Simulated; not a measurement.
# Cs2I2Ag2Mo2, LDA with spin-orbit coupling: a self-consistent calculation at fixed positions

Program: an electronic-structure code (development build), plane waves with its own PAW datasets. The cell is a known structure type with other elements put in, at an estimated volume. It was generated, and needn't be a real material.

## Input

Lengths are in Å, energies in eV and positions fractional. Keys for the starting density, mixing and convergence are left out.

```yaml
crystal:
  lattice:
    - [4.769381, 0.0, 0.0]
    - [2.384691, -7.730549, 0.0]
    - [0.0, 0.0, -7.540675]
  atoms:
    - { symbol: Cs, position: [0.39647, 0.20706, 0.25] }
    - { symbol: Cs, position: [0.60353, 0.79294, 0.75] }
    - { symbol: I, position: [0.29755, 0.4049, 0.75] }
    - { symbol: I, position: [0.70245, 0.5951, 0.25] }
    - { symbol: Ag, position: [0.88317, 0.23366, 0.75] }
    - { symbol: Ag, position: [0.11683, 0.76634, 0.25] }
    - { symbol: Mo, position: [0.0, 0.0, 0.5] }
    - { symbol: Mo, position: [0.0, 0.0, 0.0] }
kpoints:
  mp_grid: { grid: [4, 3, 3], shift: [0.0, 0.5, 0.0] }
magnetization:
  noncollinear: true
  spin_orbit: true
scf:
  occupations: { method: fermi_dirac }
hamiltonian:
  pseudopotentials: { kind: paw_fr }
  xc: lda
basis:
  ecutwfc: 420
```

## Result

- Free energy: -50333.3251 eV per cell, -6291.6656 eV per atom (its zero depends on the PAW datasets)
- Energy extrapolated to zero smearing: -50332.9699 eV per cell
- Valence electrons: 118
- k-points at the start of the run: 14
- Spin: spinor wavefunctions, with every site's spin moment under 0.01 μB

Electrons near each atom are the smooth valence density's integral over a sphere (radii in Å: Cs 1.40, I 1.40, Ag 1.40, Mo 1.40). The spheres may overlap, only waves up to 11 Å⁻¹ are summed, and the values aren't ionic charges.

| Atom | Electrons |
|---|---|
| Cs 1 | 6.69 |
| Cs 2 | 6.69 |
| I 3 | 15.10 |
| I 4 | 15.10 |
| Ag 5 | 18.19 |
| Ag 6 | 18.19 |
| Mo 7 | 12.33 |
| Mo 8 | 12.33 |

Long-wave Fourier components of the smooth valence density, as its integral over the cell times exp(-iG·r), in electrons:

| h k l | d, Å | Re | Im |
|---|---|---|---|
| 0 1 0 | 7.731 | 7.24 | 0.00 |
| 0 1 1 | 5.398 | 37.0 | 0.00 |
| 0 1 -1 | 5.398 | -37.0 | 0.00 |
| 1 1 0 | 4.558 | 28.1 | 0.00 |
| 1 0 0 | 4.558 | 28.1 | 0.00 |
| 1 1 1 | 3.900 | 1.69 | 0.00 |
| 1 1 -1 | 3.900 | -1.69 | 0.00 |
| 1 0 1 | 3.900 | -1.69 | 0.00 |
| 1 0 -1 | 3.900 | 1.69 | 0.00 |
| 0 2 0 | 3.865 | -8.24 | 0.00 |
| 0 0 2 | 3.770 | -42.8 | 0.00 |
| 1 2 0 | 3.501 | 22.1 | 0.00 |
| 1 -1 0 | 3.501 | 22.1 | 0.00 |
| 0 2 1 | 3.440 | -19.0 | 0.00 |

A later search on this cell and these settings reached a lower state, so the state above isn't the ground state.
